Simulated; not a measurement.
# Co4Br3Cl, a composed functional: a self-consistent calculation at fixed positions

Program: an electronic-structure code (development build), plane waves with its own PAW datasets. The cell is a known structure type with other elements put in, then strained and with its atoms displaced. It was generated, and needn't be a real material.

## Input

Lengths are in Å, energies in eV and positions fractional. Keys for the starting density, mixing and convergence are left out.

```yaml
crystal:
  lattice:
    - [5.680408, 0.026439, 0.02118]
    - [0.026439, 5.905444, -0.060067]
    - [0.02118, -0.060067, 5.788981]
  atoms:
    - { symbol: Co, position: [0.014806, 0.013252, 0.004566] }
    - { symbol: Co, position: [0.508124, 0.506685, 0.965725] }
    - { symbol: Co, position: [0.492816, 0.028075, 0.482099] }
    - { symbol: Co, position: [0.979749, 0.488422, 0.501451] }
    - { symbol: Br, position: [0.924023, 0.496679, 0.047737] }
    - { symbol: Br, position: [0.037534, 0.981826, 0.512339] }
    - { symbol: Br, position: [0.494406, 0.066017, 0.018875] }
    - { symbol: Cl, position: [0.48835, 0.467661, 0.50179] }
kpoints:
  mp_grid: { grid: [3, 3, 3], shift: [0.5, 0.5, 0.0] }
magnetization:
  spin_polarized: false
scf:
  occupations: { method: fermi_dirac }
  lower_state_search: "off"
hamiltonian:
  pseudopotentials: { kind: paw }
  xc:
    exchange: { pbe: { weight: 1.0, kappa: 0.941, mu: 0.179 } }
    correlation: lyp
basis:
  ecutwfc: 420
```

## Result

- Free energy: -29800.3639 eV per cell, -3725.0455 eV per atom (its zero depends on the PAW datasets)
- Energy extrapolated to zero smearing: -29799.8408 eV per cell
- Valence electrons: 96
- k-points at the start of the run: 14
- Spin: not polarised

Electrons near each atom are the smooth valence density's integral over a sphere (radii in Å: Co 1.39, Br 1.40, Cl 1.28). The spheres may overlap, only waves up to 11 Å⁻¹ are summed, and the values aren't ionic charges.

| Atom | Electrons |
|---|---|
| Co 1 | 15.90 |
| Co 2 | 16.05 |
| Co 3 | 15.96 |
| Co 4 | 15.89 |
| Br 5 | 6.05 |
| Br 6 | 6.00 |
| Br 7 | 6.03 |
| Cl 8 | 6.12 |

Long-wave Fourier components of the smooth valence density, as its integral over the cell times exp(-iG·r), in electrons:

| h k l | d, Å | Re | Im |
|---|---|---|---|
| 0 1 0 | 5.904 | -0.94 | -7.41 |
| 0 0 1 | 5.788 | -0.86 | -0.55 |
| 1 0 0 | 5.680 | -1.24 | 1.24 |
| 0 1 -1 | 4.176 | 1.51 | 5.61 |
| 1 1 0 | 4.112 | 1.27 | -4.50 |
| 0 1 1 | 4.091 | 0.14 | -2.47 |
| 1 -1 0 | 4.075 | 1.49 | -10.1 |
| 1 0 1 | 4.069 | 0.66 | -0.70 |
| 1 0 -1 | 4.039 | -0.03 | 3.41 |
| 1 1 -1 | 3.367 | 38.6 | -9.06 |
| 1 -1 1 | 3.363 | 38.3 | 7.52 |
| 1 1 1 | 3.338 | 38.8 | 1.76 |
| 1 -1 -1 | 3.301 | 39.8 | -3.19 |
| 0 2 0 | 2.952 | 59.1 | -5.57 |

This state isn't known to be the ground state.
